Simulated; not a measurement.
# Zn2Sm2, r2SCAN: a self-consistent calculation at fixed positions

Program: an electronic-structure code (development build), plane waves with its own PAW datasets. The cell is strained, with displaced atoms. It was generated, and needn't be a real material.

## Input

Lengths are in Å, energies in eV and positions fractional. Keys for the starting density, mixing and convergence are left out.

```yaml
crystal:
  lattice:
    - [3.547317, 0.004291, -3.577093]
    - [-0.000129, 3.539366, -0.004421]
    - [3.528824, -0.00455, 3.558601]
  atoms:
    - { symbol: Zn, position: [0.993007, 0.524869, 0.507775] }
    - { symbol: Zn, position: [0.490671, 0.485509, 0.998375] }
    - { symbol: Sm, position: [0.996372, 0.990715, 0.001289] }
    - { symbol: Sm, position: [0.49021, 0.014913, 0.49073] }
kpoints:
  mp_grid: { grid: [4, 5, 4], shift: [0.0, 0.5, 0.0] }
magnetization:
  spin_polarized: false
scf:
  occupations: { method: fermi_dirac }
  lower_state_search: standard
hamiltonian:
  pseudopotentials: { kind: paw }
  xc: r2scan
basis:
  ecutwfc: 500
```

## Result

- Free energy: -23158.7936 eV per cell, -5789.6984 eV per atom (its zero depends on the PAW datasets)
- Energy extrapolated to zero smearing: -23158.6219 eV per cell
- Valence electrons: 56
- k-points at the start of the run: 42
- Spin: not polarised

Electrons near each atom are the smooth valence density's integral over a sphere (radii in Å: Zn 1.40, Sm 1.40). The spheres may overlap, only waves up to 11 Å⁻¹ are summed, and the values aren't ionic charges.

| Atom | Electrons |
|---|---|
| Zn 1 | 11.34 |
| Zn 2 | 11.34 |
| Sm 3 | 13.81 |
| Sm 4 | 13.80 |

Long-wave Fourier components of the smooth valence density, as its integral over the cell times exp(-iG·r), in electrons:

| h k l | d, Å | Re | Im |
|---|---|---|---|
| 1 0 0 | 5.038 | 0.03 | -0.64 |
| 0 0 1 | 5.011 | 0.03 | -0.21 |
| 1 0 -1 | 3.568 | 1.61 | -0.97 |
| 0 1 0 | 3.539 | 1.60 | 0.25 |
| 1 0 1 | 3.538 | 1.45 | 0.76 |
| 1 1 0 | 2.898 | -0.06 | 3.13 |
| 1 -1 0 | 2.894 | 0.26 | -3.51 |
| 0 1 -1 | 2.893 | 0.05 | 0.25 |
| 0 1 1 | 2.889 | -0.13 | -1.81 |
| 2 0 0 | 2.519 | 29.3 | 2.75 |
| 1 1 -1 | 2.516 | 29.3 | 0.56 |
| 1 -1 -1 | 2.510 | 29.1 | 2.03 |
| 0 0 2 | 2.506 | 29.2 | 0.13 |
| 1 -1 1 | 2.502 | 29.0 | 2.16 |

This state isn't known to be the ground state.
